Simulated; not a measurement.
# Te4Cu2I2, PBE: a self-consistent calculation at fixed positions

Program: an electronic-structure code (development build), plane waves with its own PAW datasets. The cell is a known structure type with other elements put in, then strained and with its atoms displaced. It was generated, and needn't be a real material.

## Input

Lengths are in Å, energies in eV and positions fractional. Keys for the starting density, mixing and convergence are left out.

```yaml
crystal:
  lattice:
    - [3.975521, -0.023642, -0.032961]
    - [-0.073321, 12.709072, 0.195166]
    - [-0.038528, 0.073558, 4.541593]
  atoms:
    - { symbol: Te, position: [0.502539, 0.077262, 0.199814] }
    - { symbol: Te, position: [0.500106, 0.416328, 0.19672] }
    - { symbol: Te, position: [0.493422, 0.918394, 0.807073] }
    - { symbol: Te, position: [0.50092, 0.582195, 0.802941] }
    - { symbol: Cu, position: [0.998647, 0.998981, 0.526215] }
    - { symbol: Cu, position: [0.993003, 0.496536, 0.483426] }
    - { symbol: I, position: [0.999853, 0.246454, 0.719884] }
    - { symbol: I, position: [0.975164, 0.742765, 0.278323] }
kpoints:
  mp_grid: { grid: [5, 2, 4], shift: [0.0, 0.5, 0.0] }
magnetization:
  spin_polarized: false
scf:
  occupations: { method: gaussian, width: 0.0105 }
  lower_state_search: "off"
hamiltonian:
  pseudopotentials: { kind: paw }
  xc: pbe
total_charge: 1
basis:
  ecutwfc: 420
```

## Result

- Free energy: -56205.1208 eV per cell, -7025.6401 eV per atom (its zero depends on the PAW datasets)
- Energy extrapolated to zero smearing: -56205.1208 eV per cell
- Valence electrons: 135
- k-points at the start of the run: 20
- Spin: not polarised

Electrons near each atom are the smooth valence density's integral over a sphere (radii in Å: Te 1.40, Cu 1.40, I 1.40). The spheres may overlap, only waves up to 11 Å⁻¹ are summed, and the values aren't ionic charges.

| Atom | Electrons |
|---|---|
| Te 1 | 13.95 |
| Te 2 | 13.97 |
| Te 3 | 14.00 |
| Te 4 | 13.92 |
| Cu 5 | 18.47 |
| Cu 6 | 18.38 |
| I 7 | 14.93 |
| I 8 | 14.94 |

Long-wave Fourier components of the smooth valence density, as its integral over the cell times exp(-iG·r), in electrons:

| h k l | d, Å | Re | Im |
|---|---|---|---|
| 0 1 0 | 12.704 | -0.05 | -0.06 |
| 0 2 0 | 6.352 | 34.6 | -0.47 |
| 0 0 1 | 4.540 | -21.8 | 0.80 |
| 0 1 1 | 4.318 | 3.65 | 5.61 |
| 0 3 0 | 4.234 | 2.46 | -0.59 |
| 0 1 -1 | 4.233 | -2.98 | -4.23 |
| 1 0 0 | 3.975 | 11.3 | 2.57 |
| 1 -1 0 | 3.806 | 1.10 | -0.39 |
| 1 1 0 | 3.781 | -2.03 | -1.52 |
| 0 2 1 | 3.749 | -19.5 | 0.49 |
| 0 2 -1 | 3.640 | -19.4 | -0.60 |
| 1 -2 0 | 3.387 | -13.7 | 0.02 |
| 1 2 0 | 3.353 | -12.2 | -2.04 |
| 0 4 0 | 3.176 | 33.2 | 3.94 |

This state isn't known to be the ground state.
